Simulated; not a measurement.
# SnS4Cu2Hg, HSE06: a self-consistent calculation at fixed positions

Program: an electronic-structure code (development build), plane waves with its own PAW datasets. The cell is a known structure type with other elements put in, then strained and with its atoms displaced. It was generated, and needn't be a real material.

## Input

Lengths are in Å, energies in eV and positions fractional. Keys for the starting density, mixing and convergence are left out.

```yaml
crystal:
  lattice:
    - [0.031178, 5.626978, -0.100138]
    - [5.615849, 0.031178, -0.008907]
    - [2.832237, 2.927157, -5.510711]
  atoms:
    - { symbol: Sn, position: [0.484462, 0.491233, 0.022221] }
    - { symbol: S, position: [0.414004, 0.406045, 0.713067] }
    - { symbol: S, position: [0.598926, 0.111426, 0.265257] }
    - { symbol: S, position: [0.882863, 0.900581, 0.707919] }
    - { symbol: S, position: [0.121903, 0.581933, 0.291163] }
    - { symbol: Cu, position: [0.749046, 0.260175, 0.491138] }
    - { symbol: Cu, position: [0.233421, 0.753299, 0.517065] }
    - { symbol: Hg, position: [0.993967, 0.994375, 0.016773] }
kpoints:
  mp_grid: { grid: [2, 2, 2], shift: [0, 0, 0] }
magnetization:
  spin_polarized: false
scf:
  occupations: { method: fermi_dirac }
hamiltonian:
  pseudopotentials: { kind: paw }
  xc: hse06
basis:
  ecutwfc: 420
```

## Result

The hybrid ran on the mesh above. Its free energy and density were then corrected to a 4×4×4 mesh, by adding the change that a PBE run showed between the two meshes.

- Free energy: -36706.1605 eV per cell, -4588.2701 eV per atom (its zero depends on the PAW datasets)
- Valence electrons: 96
- k-points at the start of the run: 8
- Spin: not polarised

Electrons near each atom are the smooth valence density's integral over a sphere (radii in Å: Sn 1.40, S 1.32, Cu 1.40, Hg 1.40). The spheres may overlap, only waves up to 11 Å⁻¹ are summed, and the values aren't ionic charges.

| Atom | Electrons |
|---|---|
| Sn 1 | 12.30 |
| S 2 | 5.38 |
| S 3 | 5.48 |
| S 4 | 5.39 |
| S 5 | 5.49 |
| Cu 6 | 18.78 |
| Cu 7 | 18.73 |
| Hg 8 | 18.54 |

Long-wave Fourier components of the smooth valence density, as its integral over the cell times exp(-iG·r), in electrons:

| h k l | d, Å | Re | Im |
|---|---|---|---|
| 0 0 1 | 5.454 | -10.4 | -2.50 |
| 1 0 1 | 5.073 | 5.10 | -0.36 |
| 0 1 1 | 4.999 | 3.26 | -0.25 |
| 0 1 0 | 4.987 | 4.28 | -0.54 |
| 1 0 0 | 4.927 | 6.33 | -0.14 |
| 1 1 1 | 3.996 | -7.59 | 1.34 |
| 1 -1 0 | 3.952 | -7.39 | -1.82 |
| 1 1 2 | 3.266 | 52.4 | -15.9 |
| 1 -1 1 | 3.236 | 51.6 | 11.3 |
| 1 1 0 | 3.182 | 51.7 | 13.7 |
| 1 -1 -1 | 3.166 | 50.0 | -4.72 |
| 1 0 2 | 3.104 | 2.90 | -0.36 |
| 0 1 2 | 3.056 | 8.67 | -1.12 |
| 0 1 -1 | 3.048 | 8.43 | -0.27 |

This state isn't known to be the ground state.
